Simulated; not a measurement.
# LuS, a composed functional: a self-consistent calculation at fixed positions

Program: an electronic-structure code (development build), plane waves with its own PAW datasets. The cell is a known structure type with other elements put in, at an estimated volume. It was generated, and needn't be a real material.

## Input

Lengths are in Å, energies in eV and positions fractional. Keys for the starting density, mixing and convergence are left out.

```yaml
crystal:
  lattice:
    - [3.863971, 0.0, 0.0]
    - [0.0, 3.863971, 0.0]
    - [0.0, 0.0, 3.863971]
  atoms:
    - { symbol: Lu, position: [0.5, 0.5, 0.5] }
    - { symbol: S, position: [0.0, 0.0, 0.0] }
kpoints:
  mp_grid: { grid: [5, 5, 5], shift: [0.5, 0.5, 0.5] }
magnetization:
  spin_polarized: false
scf:
  occupations: { method: gaussian, width: 0.1758 }
  lower_state_search: "off"
hamiltonian:
  pseudopotentials: { kind: paw }
  xc: { exchange: { slater: 0.31, b88: 0.69 }, correlation: lda }
basis:
  ecutwfc: 420
```

## Result

- Free energy: -15646.7646 eV per cell, -7823.3823 eV per atom (its zero depends on the PAW datasets)
- Energy extrapolated to zero smearing: -15646.7401 eV per cell
- Valence electrons: 31
- k-points at the start of the run: 10
- Spin: not polarised

Electrons near each atom are the smooth valence density's integral over a sphere (radii in Å: Lu 1.40, S 1.32). The spheres may overlap, only waves up to 11 Å⁻¹ are summed, and the values aren't ionic charges.

| Atom | Electrons |
|---|---|
| Lu 1 | 22.60 |
| S 2 | 5.13 |

Long-wave Fourier components of the smooth valence density, as the integral over the cell of the density times exp(-iG·r), in electrons:

| h k l | d, Å | Re | Im |
|---|---|---|---|
| 0 0 1 | 3.864 | -15.6 | 0.00 |
| 0 1 0 | 3.864 | -15.6 | 0.00 |
| 1 0 0 | 3.864 | -15.6 | 0.00 |
| 0 1 1 | 2.732 | 18.4 | 0.00 |
| 0 1 -1 | 2.732 | 18.4 | 0.00 |
| 1 0 1 | 2.732 | 18.4 | 0.00 |
| 1 0 -1 | 2.732 | 18.4 | 0.00 |
| 1 1 0 | 2.732 | 18.4 | 0.00 |
| 1 -1 0 | 2.732 | 18.4 | 0.00 |
| 1 1 1 | 2.231 | -12.8 | 0.00 |
| 1 1 -1 | 2.231 | -12.8 | 0.00 |
| 1 -1 1 | 2.231 | -12.8 | 0.00 |
| 1 -1 -1 | 2.231 | -12.8 | 0.00 |
| 0 0 2 | 1.932 | 12.8 | 0.00 |

This state isn't known to be the ground state.
